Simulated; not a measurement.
# MoCl6K2Co2Cr4, PBE: a self-consistent calculation at fixed positions

Program: an electronic-structure code (development build), plane waves with its own PAW datasets. The cell is a stack of two films. It was generated, and needn't be a real material.

## Input

Lengths are in Å, energies in eV and positions fractional. Keys for the starting density, mixing and convergence are left out.

```yaml
crystal:
  lattice:
    - [6.579078, -0.209699, -0.116739]
    - [3.107934, 5.194403, -0.126557]
    - [-0.2015, -0.135905, 11.506733]
  atoms:
    - { symbol: Mo, position: [0.703971, 0.216833, 0.300454] }
    - { symbol: Cl, position: [0.834874, 0.39544, 0.171016] }
    - { symbol: Cl, position: [0.522376, 0.569762, 0.440042] }
    - { symbol: Cl, position: [0.496677, 0.104394, 0.430583] }
    - { symbol: Cl, position: [0.86176, 0.930168, 0.172478] }
    - { symbol: Cl, position: [0.999847, 0.092403, 0.461457] }
    - { symbol: Cl, position: [0.384618, 0.424721, 0.175614] }
    - { symbol: K, position: [0.031166, 0.591023, 0.46416] }
    - { symbol: K, position: [0.362085, 0.910074, 0.156439] }
    - { symbol: Co, position: [0.785544, 0.774982, 0.846569] }
    - { symbol: Co, position: [0.088808, 0.159499, 0.909292] }
    - { symbol: Cr, position: [0.304231, 0.252839, 0.705655] }
    - { symbol: Cr, position: [0.474121, 0.428441, 0.889685] }
    - { symbol: Cr, position: [0.278271, 0.767492, 0.686692] }
    - { symbol: Cr, position: [0.744811, 0.292349, 0.701784] }
kpoints:
  mp_grid: { grid: [3, 4, 2], shift: [0.5, 0.5, 0.0] }
magnetization:
  spin_polarized: false
scf:
  occupations: { method: fermi_dirac }
  lower_state_search: "off"
hamiltonian:
  pseudopotentials: { kind: paw }
  xc: pbe
basis:
  ecutwfc: 420
```

## Result

- Free energy: -38258.8223 eV per cell, -2550.5882 eV per atom (its zero depends on the PAW datasets)
- Energy extrapolated to zero smearing: -38258.1697 eV per cell
- Valence electrons: 164
- k-points at the start of the run: 12
- Spin: not polarised

Electrons near each atom are the smooth valence density's integral over a sphere (radii in Å: Mo 1.40, Cl 1.28, K 1.40, Co 1.39, Cr 1.40). The spheres may overlap, only waves up to 11 Å⁻¹ are summed, and the values aren't ionic charges.

| Atom | Electrons |
|---|---|
| Mo 1 | 13.00 |
| Cl 2 | 6.32 |
| Cl 3 | 6.25 |
| Cl 4 | 6.26 |
| Cl 5 | 6.43 |
| Cl 6 | 6.23 |
| Cl 7 | 6.30 |
| K 8 | 7.84 |
| K 9 | 7.84 |
| Co 10 | 15.72 |
| Co 11 | 15.83 |
| Cr 12 | 12.70 |
| Cr 13 | 12.68 |
| Cr 14 | 12.65 |
| Cr 15 | 12.66 |

Long-wave Fourier components of the smooth valence density, as its integral over the cell times exp(-iG·r), in electrons:

| h k l | d, Å | Re | Im |
|---|---|---|---|
| 0 0 1 | 11.498 | 3.65 | 23.4 |
| 1 0 0 | 5.753 | -6.61 | 3.90 |
| 0 0 2 | 5.749 | -28.5 | 18.7 |
| 1 1 0 | 5.418 | 20.8 | 0.93 |
| 0 1 0 | 5.290 | -0.36 | -25.7 |
| 1 0 -1 | 5.181 | -10.5 | -1.03 |
| 1 0 1 | 5.109 | 17.3 | 3.61 |
| 1 1 -1 | 4.986 | -11.8 | -2.41 |
| 0 1 -1 | 4.854 | 4.26 | 5.16 |
| 1 1 1 | 4.821 | -1.55 | -14.5 |
| 0 1 1 | 4.758 | 1.84 | -5.69 |
| 1 0 -2 | 4.103 | 30.1 | -14.9 |
| 1 1 -2 | 4.032 | -4.09 | 0.66 |
| 1 0 2 | 4.031 | -4.12 | -4.52 |

This state isn't known to be the ground state.
